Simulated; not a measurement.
# Fe2Cl2O2, PBE0: a self-consistent calculation at fixed positions

Program: an electronic-structure code (development build), plane waves with its own PAW datasets. The cell matches entry 2106381 of the Crystallography Open Database, at 1.013 times its volume per atom.

## Input

Lengths are in Å, energies in eV and positions fractional. Keys for the starting density, mixing and convergence are left out.

```yaml
crystal:
  lattice:
    - [3.796131, 0.0, 0.0]
    - [0.0, 7.950785, 0.0]
    - [0.0, 0.0, 3.316091]
  atoms:
    - { symbol: Fe, position: [0.25, 0.11568, 0.75], spin: 4.0 }
    - { symbol: Fe, position: [0.75, 0.88432, 0.25], spin: -4.0 }
    - { symbol: Cl, position: [0.25, 0.33003, 0.25] }
    - { symbol: Cl, position: [0.75, 0.66997, 0.75] }
    - { symbol: O, position: [0.25, 0.95168, 0.25] }
    - { symbol: O, position: [0.75, 0.04832, 0.75] }
kpoints:
  mp_grid: { grid: [3, 1, 3], shift: [0, 0, 0] }
magnetization:
  spin_polarized: true
scf:
  occupations: { method: gaussian, width: 0.025 }
hamiltonian:
  pseudopotentials: { kind: paw }
  xc: pbe0
basis:
  ecutwfc: 420
```

## Result

The hybrid ran on the mesh above. Its free energy and density were then corrected to a 5×3×5 mesh, by adding the change that a PBE run showed between the two meshes.

- Free energy: -12257.2212 eV per cell, -2042.8702 eV per atom (its zero depends on the PAW datasets)
- Valence electrons: 58
- k-points at the start of the run: 4
- Spin: collinear
- Total spin moment of the cell: about 0.0 μB

Electrons near each atom are the smooth valence density's integral over a sphere (radii in Å: Fe 1.40, Cl 1.28, O 0.95). The spheres may overlap, only waves up to 11 Å⁻¹ are summed, and the values aren't ionic charges. The spin moments are the program's own, from other spheres that don't overlap.

| Atom | Electrons | Spin moment, μB |
|---|---|---|
| Fe 1 | 15.50 | 3.98 |
| Fe 2 | 15.50 | -3.98 |
| Cl 3 | 6.26 | 0.18 |
| Cl 4 | 6.26 | -0.18 |
| O 5 | 5.76 | -0.02 |
| O 6 | 5.76 | 0.02 |

Long-wave Fourier components of the smooth valence density, as its integral over the cell times exp(-iG·r), in electrons:

| h k l | d, Å | Re | Im |
|---|---|---|---|
| 0 1 0 | 7.951 | 27.2 | 0.00 |
| 0 2 0 | 3.975 | 6.26 | 0.00 |
| 1 1 0 | 3.426 | -20.1 | 0.00 |
| 1 -1 0 | 3.426 | 20.1 | 0.00 |
| 0 1 1 | 3.061 | 11.2 | 0.00 |
| 0 1 -1 | 3.061 | -11.2 | 0.00 |
| 1 2 0 | 2.745 | -11.1 | 0.00 |
| 1 -2 0 | 2.745 | 11.1 | 0.00 |
| 0 3 0 | 2.650 | -1.04 | 0.00 |
| 0 2 1 | 2.546 | 29.0 | 0.00 |
| 0 2 -1 | 2.546 | -29.0 | 0.00 |
| 1 0 1 | 2.497 | 6.93 | 0.00 |
| 1 0 -1 | 2.497 | -6.93 | 0.00 |
| 1 1 1 | 2.383 | 9.38 | 0.00 |

This state isn't known to be the ground state. A hybrid can settle in a wrong state on a partly filled d or f shell, so these values are doubtful.
